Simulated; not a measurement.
# AuBr, PBE: a self-consistent calculation at fixed positions

Program: an electronic-structure code (development build), plane waves with its own PAW datasets. The cell is a known structure type with other elements put in, at an estimated volume. It was generated, and needn't be a real material.

## Input

Lengths are in Å, energies in eV and positions fractional. Keys for the starting density, mixing and convergence are left out.

```yaml
crystal:
  lattice:
    - [0.0, 3.041467, 3.041467]
    - [3.041467, 0.0, 3.041467]
    - [3.041467, 3.041467, 0.0]
  atoms:
    - { symbol: Au, position: [0.0, 0.0, 0.0] }
    - { symbol: Br, position: [0.25, 0.25, 0.25] }
kpoints:
  mp_grid: { grid: [5, 5, 5], shift: [0.0, 0.0, 0.0] }
magnetization:
  spin_polarized: false
scf:
  occupations: { method: fermi_dirac }
  lower_state_search: "off"
hamiltonian:
  pseudopotentials: { kind: paw }
  xc: pbe
basis:
  ecutwfc: 420
```

## Result

- Free energy: -15932.1742 eV per cell, -7966.0871 eV per atom (its zero depends on the PAW datasets)
- Energy extrapolated to zero smearing: -15932.1713 eV per cell
- Valence electrons: 26
- k-points at the start of the run: 10
- Spin: not polarised

Electrons near each atom are the smooth valence density's integral over a sphere (radii in Å: Au 1.40, Br 1.40). The spheres may overlap, only waves up to 11 Å⁻¹ are summed, and the values aren't ionic charges.

| Atom | Electrons |
|---|---|
| Au 1 | 17.79 |
| Br 2 | 6.14 |

Long-wave Fourier components of the smooth valence density, as the integral over the cell of the density times exp(-iG·r), in electrons:

| h k l | d, Å | Re | Im |
|---|---|---|---|
| 0 0 1 | 3.512 | 13.2 | -3.57 |
| 0 1 0 | 3.512 | 13.2 | -3.57 |
| 1 0 0 | 3.512 | 13.2 | -3.57 |
| 1 1 1 | 3.512 | 13.2 | 3.57 |
| 0 1 1 | 3.042 | 9.01 | 0.00 |
| 1 0 1 | 3.042 | 9.01 | 0.00 |
| 1 1 0 | 3.042 | 9.01 | 0.00 |
| 0 1 -1 | 2.151 | 9.09 | 0.00 |
| 1 0 -1 | 2.151 | 9.09 | 0.00 |
| 1 1 2 | 2.151 | 9.09 | 0.00 |
| 1 2 1 | 2.151 | 9.09 | 0.00 |
| 1 -1 0 | 2.151 | 9.09 | 0.00 |
| 2 1 1 | 2.151 | 9.09 | 0.00 |
| 0 1 2 | 1.834 | 6.08 | 0.42 |

This state isn't known to be the ground state.
